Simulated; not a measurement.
# Cu2Sb2Sr2, r2SCAN +U: a self-consistent calculation at fixed positions

Program: an electronic-structure code (development build), plane waves with its own PAW datasets. The cell is a known structure type with other elements put in, at an estimated volume. It was generated, and needn't be a real material.

## Input

Lengths are in Å, energies in eV and positions fractional. Keys for the starting density, mixing and convergence are left out.

```yaml
crystal:
  lattice:
    - [2.279767, 3.948669, 0.0]
    - [-2.279767, 3.948669, 0.0]
    - [0.0, 0.0, 8.169244]
  atoms:
    - { symbol: Cu, position: [0.0, 0.0, 0.0] }
    - { symbol: Cu, position: [0.0, 0.0, 0.5] }
    - { symbol: Sb, position: [0.3333, 0.3334, 0.75] }
    - { symbol: Sb, position: [0.6666, 0.6667, 0.25] }
    - { symbol: Sr, position: [0.3333, 0.3334, 0.25] }
    - { symbol: Sr, position: [0.6666, 0.6667, 0.75] }
kpoints:
  mp_grid: { grid: [5, 5, 3], shift: [0.0, 0.0, 0.5] }
magnetization:
  spin_polarized: false
scf:
  occupations: { method: fermi_dirac }
  lower_state_search: "off"
hamiltonian:
  pseudopotentials: { kind: paw }
  xc: r2scan
  hubbard:
    projectors: all-electron-ortho-atomic
    sites: [{ species: Cu, l: d, u_eff: 1.5 }]
basis:
  ecutwfc: 500
```

## Result

- Free energy: -33366.1235 eV per cell, -5561.0206 eV per atom (its zero depends on the PAW datasets)
- Energy extrapolated to zero smearing: -33366.0946 eV per cell
- Valence electrons: 88
- k-points at the start of the run: 18
- Spin: not polarised

Electrons near each atom are the smooth valence density's integral over a sphere (radii in Å: Cu 1.40, Sb 1.40, Sr 1.40). The spheres may overlap, only waves up to 11 Å⁻¹ are summed, and the values aren't ionic charges.

| Atom | Electrons |
|---|---|
| Cu 1 | 18.12 |
| Cu 2 | 18.12 |
| Sb 3 | 13.39 |
| Sb 4 | 13.39 |
| Sr 5 | 8.42 |
| Sr 6 | 8.42 |

Eigenvalues of the Hubbard occupation matrices (for one spin):

- Cu 1 3d: 0.99 0.99 0.99 0.99 1.00
- Cu 2 3d: 0.99 0.99 0.99 0.99 1.00

Long-wave Fourier components of the smooth valence density, as the integral over the cell of the density times exp(-iG·r), in electrons:

| h k l | d, Å | Re | Im |
|---|---|---|---|
| 0 0 2 | 4.085 | -2.31 | 0.00 |
| 0 1 0 | 3.949 | 15.5 | 0.01 |
| 1 0 0 | 3.949 | 15.5 | -0.01 |
| 1 1 0 | 3.949 | 15.5 | 0.00 |
| 0 1 1 | 3.555 | 8.01 | 0.00 |
| 0 1 -1 | 3.555 | -8.01 | 0.00 |
| 1 0 1 | 3.555 | 8.01 | 0.00 |
| 1 0 -1 | 3.555 | -8.01 | 0.00 |
| 1 1 1 | 3.555 | -8.01 | 0.00 |
| 1 1 -1 | 3.555 | 8.01 | 0.00 |
| 0 1 2 | 2.839 | 41.3 | 0.00 |
| 0 1 -2 | 2.839 | 41.3 | 0.00 |
| 1 0 2 | 2.839 | 41.3 | 0.00 |
| 1 0 -2 | 2.839 | 41.3 | 0.00 |

This state isn't known to be the ground state.
